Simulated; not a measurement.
# H2N2Sr, a composed functional: a self-consistent calculation at fixed positions

Program: an electronic-structure code (development build), plane waves with its own PAW datasets. The cell is a known structure type with other elements put in, then strained and with its atoms displaced. It was generated, and needn't be a real material.

## Input

Lengths are in Å, energies in eV and positions fractional. Keys for the starting density, mixing and convergence are left out.

```yaml
crystal:
  lattice:
    - [2.118532, 3.660447, -0.008137]
    - [-2.120534, 3.661603, -0.000458]
    - [-0.008012, -0.005178, 4.403778]
  atoms:
    - { symbol: H, position: [0.342067, 0.304909, 0.049067] }
    - { symbol: H, position: [0.667954, 0.676847, 0.828711] }
    - { symbol: "N", position: [0.351016, 0.308578, 0.438887] }
    - { symbol: "N", position: [0.655392, 0.66477, 0.56175] }
    - { symbol: Sr, position: [0.038361, 0.944789, 0.995439] }
kpoints:
  mp_grid: { grid: [5, 5, 4], shift: [0.5, 0.5, 0.5] }
magnetization:
  spin_polarized: false
scf:
  occupations: { method: fermi_dirac }
  lower_state_search: "off"
hamiltonian:
  pseudopotentials: { kind: paw }
  xc: { exchange: r2scan, correlation: pbesol }
basis:
  ecutwfc: 500
```

## Result

- Free energy: -4360.5326 eV per cell, -872.1065 eV per atom (its zero depends on the PAW datasets)
- Energy extrapolated to zero smearing: -4360.4956 eV per cell
- Valence electrons: 22
- k-points at the start of the run: 50
- Spin: not polarised

Electrons near each atom are the smooth valence density's integral over a sphere (radii in Å: H 0.66, N 1.02, Sr 1.40). The spheres may overlap, only waves up to 11 Å⁻¹ are summed, and the values aren't ionic charges.

| Atom | Electrons |
|---|---|
| H 1 | 0.60 |
| H 2 | 0.79 |
| N 3 | 4.25 |
| N 4 | 4.51 |
| Sr 5 | 7.95 |

Long-wave Fourier components of the smooth valence density, as its integral over the cell times exp(-iG·r), in electrons:

| h k l | d, Å | Re | Im |
|---|---|---|---|
| 0 0 1 | 4.404 | -0.26 | 0.64 |
| 0 1 0 | 3.670 | 1.38 | 1.53 |
| 1 0 0 | 3.668 | 0.29 | -1.32 |
| 1 1 0 | 3.661 | 1.03 | 0.41 |
| 1 0 -1 | 2.824 | 9.49 | -1.46 |
| 0 1 1 | 2.822 | 3.45 | 1.02 |
| 1 1 -1 | 2.818 | 3.91 | 0.92 |
| 0 1 -1 | 2.816 | 9.07 | 1.47 |
| 1 0 1 | 2.812 | 4.54 | -1.48 |
| 1 1 1 | 2.812 | 9.14 | 1.07 |
| 0 0 2 | 2.202 | 6.41 | 0.31 |
| 1 -1 0 | 2.119 | 7.16 | -1.96 |
| 1 2 0 | 2.116 | 7.46 | 1.85 |
| 2 1 0 | 2.115 | 7.50 | -0.17 |

This state isn't known to be the ground state.
